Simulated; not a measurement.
# Ba2Pd2Y2H6, r2SCAN: a self-consistent calculation at fixed positions

Program: an electronic-structure code (development build), plane waves with its own PAW datasets. The cell is a slab in vacuum. It was generated, and needn't be a real material.

## Input

Lengths are in Å, energies in eV and positions fractional. Keys for the starting density, mixing and convergence are left out.

```yaml
crystal:
  lattice:
    - [6.296428, 0.0, 0.0]
    - [3.260331, -8.441285, 0.0]
    - [0.0, 0.0, 12.381883]
  atoms:
    - { symbol: Ba, position: [0.830696, 0.033808, 0.236286] }
    - { symbol: Ba, position: [0.556416, 0.591956, 0.27618] }
    - { symbol: Pd, position: [0.422173, 0.882088, 0.107779] }
    - { symbol: Pd, position: [0.694121, 0.320126, 0.059694] }
    - { symbol: "Y", position: [0.203336, 0.303414, 0.251486] }
    - { symbol: "Y", position: [0.073787, 0.611623, 0.087067] }
    - { symbol: H, position: [0.202914, 0.803555, 0.058581] }
    - { symbol: H, position: [0.418323, 0.395516, 0.119626] }
    - { symbol: H, position: [0.331931, 0.034241, 0.23634] }
    - { symbol: H, position: [0.924414, 0.393547, 0.109256] }
    - { symbol: H, position: [0.731681, 0.819583, 0.055027] }
    - { symbol: H, position: [0.063609, 0.582388, 0.269544] }
kpoints:
  mp_grid: { grid: [3, 2, 1], shift: [0.5, 0.5, 0.0] }
magnetization:
  spin_polarized: false
scf:
  occupations: { method: fermi_dirac }
  lower_state_search: "off"
hamiltonian:
  pseudopotentials: { kind: paw }
  xc: r2scan
basis:
  ecutwfc: 500
```

## Result

- Free energy: -33714.1738 eV per cell, -2809.5145 eV per atom (its zero depends on the PAW datasets)
- Energy extrapolated to zero smearing: -33714.0484 eV per cell
- Valence electrons: 84
- k-points at the start of the run: 3
- Spin: not polarised

Electrons near each atom are the smooth valence density's integral over a sphere (radii in Å: Ba 1.40, Pd 1.40, Y 1.40, H 0.66). The spheres may overlap, only waves up to 11 Å⁻¹ are summed, and the values aren't ionic charges.

| Atom | Electrons |
|---|---|
| Ba 1 | 7.30 |
| Ba 2 | 7.31 |
| Pd 3 | 17.14 |
| Pd 4 | 17.17 |
| Y 5 | 8.74 |
| Y 6 | 8.74 |
| H 7 | 0.64 |
| H 8 | 0.65 |
| H 9 | 0.61 |
| H 10 | 0.62 |
| H 11 | 0.61 |
| H 12 | 0.62 |

Long-wave Fourier components of the smooth valence density, as its integral over the cell times exp(-iG·r), in electrons:

| h k l | d, Å | Re | Im |
|---|---|---|---|
| 0 0 1 | 12.382 | 41.5 | -55.4 |
| 0 1 0 | 8.441 | -4.77 | -3.33 |
| 0 1 1 | 6.975 | -2.81 | 1.29 |
| 0 1 -1 | 6.975 | 0.09 | -1.24 |
| 0 0 2 | 6.191 | -4.03 | -36.7 |
| 1 1 0 | 5.925 | 6.41 | -8.45 |
| 1 0 0 | 5.873 | -12.3 | 2.98 |
| 1 1 1 | 5.345 | 1.97 | -4.84 |
| 1 1 -1 | 5.345 | 13.0 | -5.44 |
| 1 0 1 | 5.307 | -10.5 | 11.9 |
| 1 0 -1 | 5.307 | -6.21 | -1.88 |
| 0 1 2 | 4.992 | 0.90 | -2.61 |
| 0 1 -2 | 4.992 | -7.22 | 4.06 |
| 1 1 2 | 4.280 | 3.53 | -3.34 |

This state isn't known to be the ground state.
